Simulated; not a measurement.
# RuO3La, r2SCAN +U with spin-orbit coupling: a self-consistent calculation at fixed positions

Program: an electronic-structure code (development build), plane waves with its own PAW datasets. The cell is a known structure type with other elements put in, at an estimated volume. It was generated, and needn't be a real material.

## Input

Lengths are in Å, energies in eV and positions fractional. Keys for the starting density, mixing and convergence are left out.

```yaml
crystal:
  lattice:
    - [4.04363782, 0.0, 0.0]
    - [0.0, 4.04363782, 0.0]
    - [0.0, 0.0, 4.04363782]
  atoms:
    - { symbol: Ru, position: [0.0, 0.0, 0.0] }
    - { symbol: O, position: [0.5, 0.0, 0.0] }
    - { symbol: O, position: [0.0, 0.5, 0.0] }
    - { symbol: O, position: [0.0, 0.0, 0.5] }
    - { symbol: La, position: [0.5, 0.5, 0.5] }
kpoints:
  mp_grid: { grid: [5, 5, 5], shift: [0.0, 0.0, 0.0] }
magnetization:
  noncollinear: true
  spin_orbit: true
scf:
  occupations: { method: fermi_dirac }
hamiltonian:
  pseudopotentials: { kind: paw_fr }
  xc: r2scan
  hubbard:
    projectors: all-electron-ortho-atomic
    sites: [{ species: Ru, l: d, u_eff: 1.17 }]
basis:
  ecutwfc: 500
```

## Result

- Free energy: -13842.8202 eV per cell, -2768.5640 eV per atom (its zero depends on the PAW datasets)
- Energy extrapolated to zero smearing: -13842.7652 eV per cell
- Valence electrons: 45
- k-points at the start of the run: 10
- Spin: spinor wavefunctions, with every site's spin moment under 0.01 μB

Electrons near each atom are the smooth valence density's integral over a sphere (radii in Å: Ru 1.40, O 0.95, La 1.40). The spheres may overlap, only waves up to 11 Å⁻¹ are summed, and the values aren't ionic charges.

| Atom | Electrons |
|---|---|
| Ru 1 | 15.63 |
| O 2 | 5.72 |
| O 3 | 5.72 |
| O 4 | 5.72 |
| La 5 | 7.98 |

Eigenvalues of the Hubbard occupation matrices (spin and orbital together):

- Ru 1 4d: 0.33 0.33 0.33 0.33 0.80 0.80 0.90 0.90 0.90 0.90

Long-wave Fourier components of the smooth valence density, as the integral over the cell of the density times exp(-iG·r), in electrons:

| h k l | d, Å | Re | Im |
|---|---|---|---|
| 0 0 1 | 4.044 | 11.1 | 0.00 |
| 0 1 0 | 4.044 | 11.1 | 0.00 |
| 1 0 0 | 4.044 | 11.1 | 0.00 |
| 0 1 1 | 2.859 | 8.39 | 0.00 |
| 0 1 -1 | 2.859 | 8.39 | 0.00 |
| 1 0 1 | 2.859 | 8.39 | 0.00 |
| 1 0 -1 | 2.859 | 8.39 | 0.00 |
| 1 1 0 | 2.859 | 8.39 | 0.00 |
| 1 -1 0 | 2.859 | 8.39 | 0.00 |
| 1 1 1 | 2.335 | -6.02 | 0.00 |
| 1 1 -1 | 2.335 | -6.02 | 0.00 |
| 1 -1 1 | 2.335 | -6.02 | 0.00 |
| 1 -1 -1 | 2.335 | -6.02 | 0.00 |
| 0 0 2 | 2.022 | 16.5 | 0.00 |

A later search on this cell and these settings reached a state 14 meV per atom lower, so the state above isn't the ground state.
